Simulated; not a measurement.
# AgSe4In2, RPBE: a self-consistent calculation at fixed positions

Program: an electronic-structure code (development build), plane waves with its own PAW datasets. The cell is a crystal's, with a point defect. It was generated, and needn't be a real material.

## Input

Lengths are in Å, energies in eV and positions fractional. Keys for the starting density, mixing and convergence are left out.

```yaml
crystal:
  lattice:
    - [0.017606, 6.293233, 0.025678]
    - [6.173875, 0.017606, 0.030437]
    - [3.066539, 3.130785, -5.87015]
  atoms:
    - { symbol: Ag, position: [0.005066, 0.006269, 0.996911] }
    - { symbol: Se, position: [0.377851, 0.391696, 0.749516] }
    - { symbol: Se, position: [0.608672, 0.117743, 0.255792] }
    - { symbol: Se, position: [0.870203, 0.864188, 0.756105] }
    - { symbol: Se, position: [0.133822, 0.612601, 0.252889] }
    - { symbol: In, position: [0.497537, 0.503066, 0.000383] }
    - { symbol: In, position: [0.245514, 0.75058, 0.506795] }
kpoints:
  mp_grid: { grid: [3, 4, 3], shift: [0.0, 0.5, 0.0] }
magnetization:
  spin_polarized: false
scf:
  occupations: { method: methfessel_paxton, width: 0.0169 }
  lower_state_search: "off"
hamiltonian:
  pseudopotentials: { kind: paw }
  xc: rpbe
basis:
  ecutwfc: 420
```

## Result

- Free energy: -40714.0170 eV per cell, -5816.2881 eV per atom (its zero depends on the PAW datasets)
- Energy extrapolated to zero smearing: -40714.0169 eV per cell
- Valence electrons: 109
- k-points at the start of the run: 18
- Spin: not polarised

Electrons near each atom are the smooth valence density's integral over a sphere (radii in Å: Ag 1.40, Se 1.40, In 1.40). The spheres may overlap, only waves up to 11 Å⁻¹ are summed, and the values aren't ionic charges.

| Atom | Electrons |
|---|---|
| Ag 1 | 17.94 |
| Se 2 | 15.00 |
| Se 3 | 14.97 |
| Se 4 | 14.99 |
| Se 5 | 14.98 |
| In 6 | 11.48 |
| In 7 | 11.46 |

Long-wave Fourier components of the smooth valence density, as its integral over the cell times exp(-iG·r), in electrons:

| h k l | d, Å | Re | Im |
|---|---|---|---|
| 0 0 1 | 5.898 | 16.6 | 0.75 |
| 1 0 0 | 5.571 | 4.23 | -12.5 |
| 1 0 1 | 5.533 | 4.65 | 11.6 |
| 0 1 0 | 5.492 | 3.98 | 11.5 |
| 0 1 1 | 5.448 | 3.59 | -11.4 |
| 1 1 1 | 4.419 | 15.4 | 1.64 |
| 1 -1 0 | 4.395 | 15.4 | 1.80 |
| 1 1 0 | 3.559 | 29.4 | 47.0 |
| 1 -1 1 | 3.526 | 32.4 | 48.2 |
| 1 -1 -1 | 3.522 | 31.7 | -46.9 |
| 1 1 2 | 3.515 | 30.5 | -48.7 |
| 1 0 -1 | 3.347 | 7.07 | 6.57 |
| 0 1 -1 | 3.331 | 7.57 | -7.03 |
| 1 0 2 | 3.322 | 5.69 | -6.74 |

This state isn't known to be the ground state.
